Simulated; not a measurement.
# Pt4O4, r2SCAN: a self-consistent calculation at fixed positions

Program: an electronic-structure code (development build), plane waves with its own PAW datasets. The cell is strained, with displaced atoms. It was generated, and needn't be a real material.

## Input

Lengths are in Å, energies in eV and positions fractional. Keys for the starting density, mixing and convergence are left out.

```yaml
crystal:
  lattice:
    - [6.267011, -0.077058, -0.009111]
    - [-0.038529, 3.156972, 0.02261]
    - [-0.008002, 0.039716, 5.470863]
  atoms:
    - { symbol: Pt, position: [0.277681, 0.054465, 0.024537] }
    - { symbol: Pt, position: [0.730359, 0.976124, 0.005286] }
    - { symbol: Pt, position: [0.007832, 0.534617, 0.508976] }
    - { symbol: Pt, position: [0.46679, 0.549071, 0.487382] }
    - { symbol: O, position: [0.008355, 0.055946, 0.181251] }
    - { symbol: O, position: [0.469045, 0.008686, 0.27196] }
    - { symbol: O, position: [0.01131, 0.0115, 0.725602] }
    - { symbol: O, position: [0.499681, 0.015771, 0.789289] }
kpoints:
  mp_grid: { grid: [3, 6, 4], shift: [0.5, 0.5, 0.0] }
magnetization:
  spin_polarized: false
scf:
  occupations: { method: fermi_dirac }
  lower_state_search: "off"
hamiltonian:
  pseudopotentials: { kind: paw }
  xc: r2scan
basis:
  ecutwfc: 500
```

## Result

- Free energy: -52409.9216 eV per cell, -6551.2402 eV per atom (its zero depends on the PAW datasets)
- Energy extrapolated to zero smearing: -52409.8723 eV per cell
- Valence electrons: 96
- k-points at the start of the run: 36
- Spin: not polarised

Electrons near each atom are the smooth valence density's integral over a sphere (radii in Å: Pt 1.40, O 0.95). The spheres may overlap, only waves up to 11 Å⁻¹ are summed, and the values aren't ionic charges.

| Atom | Electrons |
|---|---|
| Pt 1 | 17.73 |
| Pt 2 | 17.18 |
| Pt 3 | 17.01 |
| Pt 4 | 17.14 |
| O 5 | 5.72 |
| O 6 | 5.92 |
| O 7 | 5.66 |
| O 8 | 5.82 |

Long-wave Fourier components of the smooth valence density, as the integral over the cell of the density times exp(-iG·r), in electrons:

| h k l | d, Å | Re | Im |
|---|---|---|---|
| 1 0 0 | 6.266 | -4.21 | -5.68 |
| 0 0 1 | 5.470 | 1.93 | -2.84 |
| 1 0 -1 | 4.126 | -0.86 | 1.25 |
| 1 0 1 | 4.115 | -6.10 | 6.32 |
| 0 1 0 | 3.156 | 17.1 | 1.31 |
| 2 0 0 | 3.133 | 17.0 | 5.09 |
| 1 -1 0 | 2.847 | 0.70 | 3.35 |
| 1 1 0 | 2.791 | -7.56 | 0.25 |
| 0 1 1 | 2.751 | 38.4 | -8.67 |
| 0 0 2 | 2.735 | 25.0 | -4.56 |
| 2 0 -1 | 2.722 | -38.2 | -4.45 |
| 0 1 -1 | 2.717 | 40.2 | -6.47 |
| 2 0 1 | 2.716 | -33.2 | -0.21 |
| 1 -1 -1 | 2.540 | 3.50 | -1.28 |

This state isn't known to be the ground state.
